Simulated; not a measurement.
# Ba2F2Zn2Sb2, a composed functional: a self-consistent calculation at fixed positions

Program: an electronic-structure code (development build), plane waves with its own PAW datasets. The cell is strained, with displaced atoms. It was generated, and needn't be a real material.

## Input

Lengths are in Å, energies in eV and positions fractional. Keys for the starting density, mixing and convergence are left out.

```yaml
crystal:
  lattice:
    - [4.269935, 0.003162, -0.016368]
    - [0.003162, 4.243152, -0.062795]
    - [-0.036064, -0.138355, 9.950003]
  atoms:
    - { symbol: Ba, position: [0.75095, 0.75443, 0.353821] }
    - { symbol: Ba, position: [0.243474, 0.221657, 0.651377] }
    - { symbol: F, position: [0.24409, 0.764019, 0.488881] }
    - { symbol: F, position: [0.754697, 0.254171, 0.500481] }
    - { symbol: Zn, position: [0.23873, 0.73954, 0.99464] }
    - { symbol: Zn, position: [0.761559, 0.225368, 0.003005] }
    - { symbol: Sb, position: [0.252831, 0.213062, 0.152969] }
    - { symbol: Sb, position: [0.750434, 0.750451, 0.829958] }
kpoints:
  mp_grid: { grid: [4, 4, 2], shift: [0.5, 0.0, 0.5] }
magnetization:
  spin_polarized: false
scf:
  occupations: { method: methfessel_paxton, width: 0.0502 }
  lower_state_search: "off"
hamiltonian:
  pseudopotentials: { kind: paw }
  xc: { exchange: r2scan, correlation: pbe }
basis:
  ecutwfc: 500
```

## Result

- Free energy: -33204.8243 eV per cell, -4150.6030 eV per atom (its zero depends on the PAW datasets)
- Energy extrapolated to zero smearing: -33204.8243 eV per cell
- Valence electrons: 88
- k-points at the start of the run: 16
- Spin: not polarised

Electrons near each atom are the smooth valence density's integral over a sphere (radii in Å: Ba 1.40, F 0.96, Zn 1.40, Sb 1.40). The spheres may overlap, only waves up to 11 Å⁻¹ are summed, and the values aren't ionic charges.

| Atom | Electrons |
|---|---|
| Ba 1 | 7.40 |
| Ba 2 | 7.38 |
| F 3 | 6.78 |
| F 4 | 6.77 |
| Zn 5 | 11.33 |
| Zn 6 | 11.33 |
| Sb 7 | 13.38 |
| Sb 8 | 13.33 |

Long-wave Fourier components of the smooth valence density, as its integral over the cell times exp(-iG·r), in electrons:

| h k l | d, Å | Re | Im |
|---|---|---|---|
| 0 0 1 | 9.947 | 13.8 | 0.70 |
| 0 0 2 | 4.973 | 19.0 | 0.15 |
| 1 0 0 | 4.270 | 1.92 | 0.01 |
| 0 1 0 | 4.242 | 5.03 | 0.46 |
| 0 1 -1 | 3.943 | 11.5 | 0.63 |
| 1 0 -1 | 3.934 | 11.0 | -1.47 |
| 1 0 1 | 3.913 | -9.51 | -0.81 |
| 0 1 1 | 3.862 | -8.83 | -2.35 |
| 0 0 3 | 3.316 | -5.20 | -4.25 |
| 0 1 -2 | 3.274 | 26.2 | 0.91 |
| 1 0 -2 | 3.252 | 24.3 | -1.61 |
| 1 0 2 | 3.228 | -20.9 | -1.41 |
| 0 1 2 | 3.183 | -25.3 | -4.22 |
| 1 1 0 | 3.011 | 3.41 | -1.24 |

This state isn't known to be the ground state.
